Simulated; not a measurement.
# La2GeCuO6, PBEsol: a self-consistent calculation at fixed positions

Program: an electronic-structure code (development build), plane waves with its own PAW datasets. The cell is a known structure type with other elements put in, at an estimated volume. It was generated, and needn't be a real material.

## Input

Lengths are in Å, energies in eV and positions fractional. Keys for the starting density, mixing and convergence are left out.

```yaml
crystal:
  lattice:
    - [2.709486, 1.564321, 4.367785]
    - [-2.709486, 1.564321, 4.367785]
    - [0.0, -3.128642, 4.367785]
  atoms:
    - { symbol: La, position: [0.752, 0.752, 0.752] }
    - { symbol: Ge, position: [0.503, 0.503, 0.503] }
    - { symbol: Cu, position: [0.0, 0.0, 0.0] }
    - { symbol: O, position: [0.69, 0.255, 0.789] }
    - { symbol: O, position: [0.789, 0.69, 0.255] }
    - { symbol: O, position: [0.255, 0.789, 0.69] }
    - { symbol: O, position: [0.208, 0.324, 0.735] }
    - { symbol: O, position: [0.735, 0.208, 0.324] }
    - { symbol: O, position: [0.324, 0.735, 0.208] }
    - { symbol: La, position: [0.248, 0.248, 0.248] }
kpoints:
  mp_grid: { grid: [4, 4, 4], shift: [0.5, 0.5, 0.5] }
magnetization:
  spin_polarized: false
scf:
  occupations: { method: fermi_dirac }
  lower_state_search: "off"
hamiltonian:
  pseudopotentials: { kind: paw }
  xc: pbesol
basis:
  ecutwfc: 420
```

## Result

- Free energy: -26538.2949 eV per cell, -2653.8295 eV per atom (its zero depends on the PAW datasets)
- Energy extrapolated to zero smearing: -26538.2333 eV per cell
- Valence electrons: 91
- k-points at the start of the run: 12
- Spin: not polarised

Electrons near each atom are the smooth valence density's integral over a sphere (radii in Å: La 1.40, Ge 1.40, Cu 1.40, O 0.95). The spheres may overlap, only waves up to 11 Å⁻¹ are summed, and the values aren't ionic charges.

| Atom | Electrons |
|---|---|
| La 1 | 8.30 |
| Ge 2 | 15.41 |
| Cu 3 | 19.14 |
| O 4 | 5.76 |
| O 5 | 5.76 |
| O 6 | 5.76 |
| O 7 | 5.76 |
| O 8 | 5.76 |
| O 9 | 5.76 |
| La 10 | 8.26 |

Long-wave Fourier components of the smooth valence density, as its integral over the cell times exp(-iG·r), in electrons:

| h k l | d, Å | Re | Im |
|---|---|---|---|
| 0 1 0 | 4.418 | 3.02 | 0.42 |
| 1 0 0 | 4.418 | 3.02 | 0.42 |
| 0 0 1 | 4.418 | 3.02 | 0.42 |
| 1 1 1 | 4.368 | 1.41 | 0.61 |
| 0 1 1 | 3.815 | 24.3 | 0.22 |
| 1 0 1 | 3.815 | 24.3 | 0.22 |
| 1 1 0 | 3.815 | 24.3 | 0.22 |
| 0 1 -1 | 2.709 | 20.3 | 0.73 |
| 1 0 -1 | 2.709 | 20.3 | -0.73 |
| 1 -1 0 | 2.709 | 20.3 | 0.73 |
| 1 1 2 | 2.686 | 22.1 | -0.16 |
| 1 2 1 | 2.686 | 22.1 | -0.16 |
| 2 1 1 | 2.686 | 22.1 | -0.16 |
| 1 -1 1 | 2.310 | 5.50 | -0.46 |

This state isn't known to be the ground state.
